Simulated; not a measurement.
# N2Ce2, PBE: a self-consistent calculation at fixed positions

Program: an electronic-structure code (development build), plane waves with its own PAW datasets. The cell is a known structure type with other elements put in, at an estimated volume. It was generated, and needn't be a real material.

## Input

Lengths are in Å, energies in eV and positions fractional. Keys for the starting density, mixing and convergence are left out.

```yaml
crystal:
  lattice:
    - [0.0, 5.041212, 5.041212]
    - [2.520606, 0.0, 2.520606]
    - [2.520606, 2.520606, 0.0]
  atoms:
    - { symbol: "N", position: [0.0, 0.0, 0.0] }
    - { symbol: Ce, position: [0.25, 0.5, 0.5], spin: 0.69, spin_axis: [-0.44761, 0.33905, 0.82746] }
    - { symbol: "N", position: [0.5, 0.0, 0.0] }
    - { symbol: Ce, position: [0.75, 0.5, 0.5], spin: 0.69, spin_axis: [-0.52695, -0.50861, -0.68091] }
kpoints:
  mp_grid: { grid: [3, 6, 6], shift: [0.5, 0.0, 0.0] }
magnetization:
  noncollinear: true
  spin_orbit: false
scf:
  occupations: { method: fermi_dirac, width: 0.0707 }
hamiltonian:
  pseudopotentials: { kind: paw }
  xc: pbe
basis:
  ecutwfc: 420
```

## Result

The moments were held by a constraint that the input above leaves out: spin_locking {"lock_directions": true}.

- Free energy: -13925.1116 eV per cell, -3481.2779 eV per atom (its zero depends on the PAW datasets)
- Energy extrapolated to zero smearing: -13925.0661 eV per cell
- Valence electrons: 34
- k-points at the start of the run: 16
- Spin: spinor wavefunctions, with every site's spin moment under 0.01 μB

Electrons near each atom are the smooth valence density's integral over a sphere (radii in Å: N 1.02, Ce 1.40). The spheres may overlap, only waves up to 11 Å⁻¹ are summed, and the values aren't ionic charges.

| Atom | Electrons |
|---|---|
| N 1 | 4.80 |
| Ce 2 | 9.45 |
| N 3 | 4.80 |
| Ce 4 | 9.45 |

Long-wave Fourier components of the smooth valence density, as its integral over the cell times exp(-iG·r), in electrons:

| h k l | d, Å | Re | Im |
|---|---|---|---|
| 0 0 1 | 2.910 | -1.87 | 0.00 |
| 0 1 0 | 2.910 | -1.87 | 0.00 |
| 2 0 0 | 2.910 | -1.88 | 0.00 |
| 2 1 1 | 2.910 | -1.87 | 0.00 |
| 0 1 1 | 2.521 | 12.2 | 0.00 |
| 2 0 1 | 2.521 | 12.2 | 0.00 |
| 2 1 0 | 2.521 | 12.2 | 0.00 |
| 2 1 2 | 1.782 | 4.58 | 0.00 |
| 2 -1 0 | 1.782 | 4.58 | 0.00 |
| 0 1 -1 | 1.782 | 4.58 | 0.00 |
| 2 0 -1 | 1.782 | 4.58 | 0.00 |
| 2 2 1 | 1.782 | 4.58 | 0.00 |
| 4 1 1 | 1.782 | 4.58 | 0.00 |
| 0 1 2 | 1.520 | 2.33 | 0.00 |

An open f shell has many self-consistent states, and a run often ends in a higher one.
